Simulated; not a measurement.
# Se2Li4, a composed functional: a self-consistent calculation at fixed positions

Program: an electronic-structure code (development build), plane waves with its own PAW datasets. The cell is disordered. It was generated, and needn't be a real material.

## Input

Lengths are in Å, energies in eV and positions fractional. Keys for the starting density, mixing and convergence are left out.

```yaml
crystal:
  lattice:
    - [4.117407, 0.03698, 0.114121]
    - [0.405592, 5.068048, 0.582893]
    - [0.432092, -0.313133, 5.224193]
  atoms:
    - { symbol: Se, position: [0.227947, 0.656444, 0.51529] }
    - { symbol: Se, position: [0.331988, 0.573608, 0.021649] }
    - { symbol: Li, position: [0.481307, 0.220272, 0.694578] }
    - { symbol: Li, position: [0.985819, 0.97043, 0.859763] }
    - { symbol: Li, position: [0.799568, 0.451773, 0.294722] }
    - { symbol: Li, position: [0.582066, 0.980676, 0.262561] }
kpoints:
  mp_grid: { grid: [5, 4, 4], shift: [0.5, 0.0, 0.0] }
magnetization:
  spin_polarized: false
scf:
  occupations: { method: fermi_dirac }
  lower_state_search: "off"
hamiltonian:
  pseudopotentials: { kind: paw }
  xc:
    exchange: { pbe: { weight: 1.0, kappa: 0.635, mu: 0.252 } }
    correlation: pbesol
total_charge: 2
basis:
  ecutwfc: 420
```

## Result

- Free energy: -11809.6952 eV per cell, -1968.2825 eV per atom (its zero depends on the PAW datasets)
- Energy extrapolated to zero smearing: -11809.6589 eV per cell
- Valence electrons: 42
- k-points at the start of the run: 42
- Spin: not polarised

Electrons near each atom are the smooth valence density's integral over a sphere (radii in Å: Se 1.40, Li 1.40). The spheres may overlap, only waves up to 11 Å⁻¹ are summed, and the values aren't ionic charges.

| Atom | Electrons |
|---|---|
| Se 1 | 14.81 |
| Se 2 | 14.79 |
| Li 3 | 2.46 |
| Li 4 | 2.45 |
| Li 5 | 2.69 |
| Li 6 | 2.40 |

Long-wave Fourier components of the smooth valence density, as its integral over the cell times exp(-iG·r), in electrons:

| h k l | d, Å | Re | Im |
|---|---|---|---|
| 0 0 1 | 5.213 | -0.22 | -1.15 |
| 0 1 0 | 5.090 | -17.5 | 15.6 |
| 1 0 0 | 4.080 | -5.72 | -20.9 |
| 0 1 1 | 3.739 | -1.67 | -1.19 |
| 0 1 -1 | 3.552 | -3.55 | -6.18 |
| 1 0 1 | 3.389 | -2.99 | 2.81 |
| 1 1 0 | 3.325 | 17.5 | 15.0 |
| 1 0 -1 | 3.061 | -7.53 | -0.63 |
| 1 -1 0 | 3.058 | -9.99 | 13.1 |
| 1 1 1 | 2.967 | -0.72 | 1.16 |
| 1 -1 1 | 2.694 | 13.3 | 8.93 |
| 1 1 -1 | 2.663 | 4.98 | -2.89 |
| 0 0 2 | 2.607 | 14.6 | -2.82 |
| 1 -1 -1 | 2.585 | 8.28 | 3.52 |

This state isn't known to be the ground state.
